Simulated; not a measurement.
# Sb4As2Se4, LDA: a self-consistent calculation at fixed positions

Program: an electronic-structure code (development build), plane waves with its own PAW datasets. The cell is a known structure type with other elements put in, at an estimated volume. It was generated, and needn't be a real material.

## Input

Lengths are in Å, energies in eV and positions fractional. Keys for the starting density, mixing and convergence are left out.

```yaml
crystal:
  lattice:
    - [0.0, 4.065943, 0.0]
    - [5.520193, -2.032971, 0.0]
    - [-0.048434, 2.032971, -11.601791]
  atoms:
    - { symbol: Sb, position: [0.9548, 0.7341, 0.8245] }
    - { symbol: Sb, position: [0.0452, 0.2659, 0.1755] }
    - { symbol: Sb, position: [0.8119, 0.2259, 0.6021] }
    - { symbol: Sb, position: [0.1881, 0.7741, 0.3979] }
    - { symbol: As, position: [0.3942, 0.7728, 0.9844] }
    - { symbol: As, position: [0.6058, 0.2272, 0.0156] }
    - { symbol: Se, position: [0.2114, 0.1852, 0.7624] }
    - { symbol: Se, position: [0.7886, 0.8148, 0.2376] }
    - { symbol: Se, position: [0.5937, 0.779, 0.5916] }
    - { symbol: Se, position: [0.4063, 0.221, 0.4084] }
kpoints:
  mp_grid: { grid: [5, 3, 2], shift: [0.0, 0.0, 0.0] }
magnetization:
  spin_polarized: false
scf:
  occupations: { method: fermi_dirac }
  lower_state_search: "off"
hamiltonian:
  pseudopotentials: { kind: paw }
  xc: lda
basis:
  ecutwfc: 420
```

## Result

- Free energy: -56424.7787 eV per cell, -5642.4779 eV per atom (its zero depends on the PAW datasets)
- Energy extrapolated to zero smearing: -56424.7695 eV per cell
- Valence electrons: 154
- k-points at the start of the run: 16
- Spin: not polarised

Electrons near each atom are the smooth valence density's integral over a sphere (radii in Å: Sb 1.40, As 1.40, Se 1.40). The spheres may overlap, only waves up to 11 Å⁻¹ are summed, and the values aren't ionic charges.

| Atom | Electrons |
|---|---|
| Sb 1 | 13.03 |
| Sb 2 | 13.03 |
| Sb 3 | 13.02 |
| Sb 4 | 13.02 |
| As 5 | 13.88 |
| As 6 | 13.88 |
| Se 7 | 14.99 |
| Se 8 | 14.99 |
| Se 9 | 15.02 |
| Se 10 | 15.02 |

Long-wave Fourier components of the smooth valence density, as its integral over the cell times exp(-iG·r), in electrons:

| h k l | d, Å | Re | Im |
|---|---|---|---|
| 0 0 1 | 11.602 | -4.74 | 0.00 |
| 0 0 2 | 5.801 | 1.66 | 0.00 |
| 0 1 0 | 5.520 | 21.2 | 0.00 |
| 0 1 -1 | 4.993 | -4.45 | 0.00 |
| 0 1 1 | 4.977 | -2.95 | 0.00 |
| 0 1 -2 | 4.007 | 13.1 | 0.00 |
| 0 1 2 | 3.991 | -18.1 | 0.00 |
| 0 0 3 | 3.867 | 6.63 | 0.00 |
| 1 0 0 | 3.766 | -4.68 | 0.00 |
| 1 -1 1 | 3.766 | -4.68 | 0.00 |
| 1 -1 0 | 3.764 | 3.57 | 0.00 |
| 1 0 1 | 3.764 | 3.57 | 0.00 |
| 1 -1 2 | 3.424 | 1.02 | 0.00 |
| 1 0 -1 | 3.424 | 1.02 | 0.00 |

This state isn't known to be the ground state.
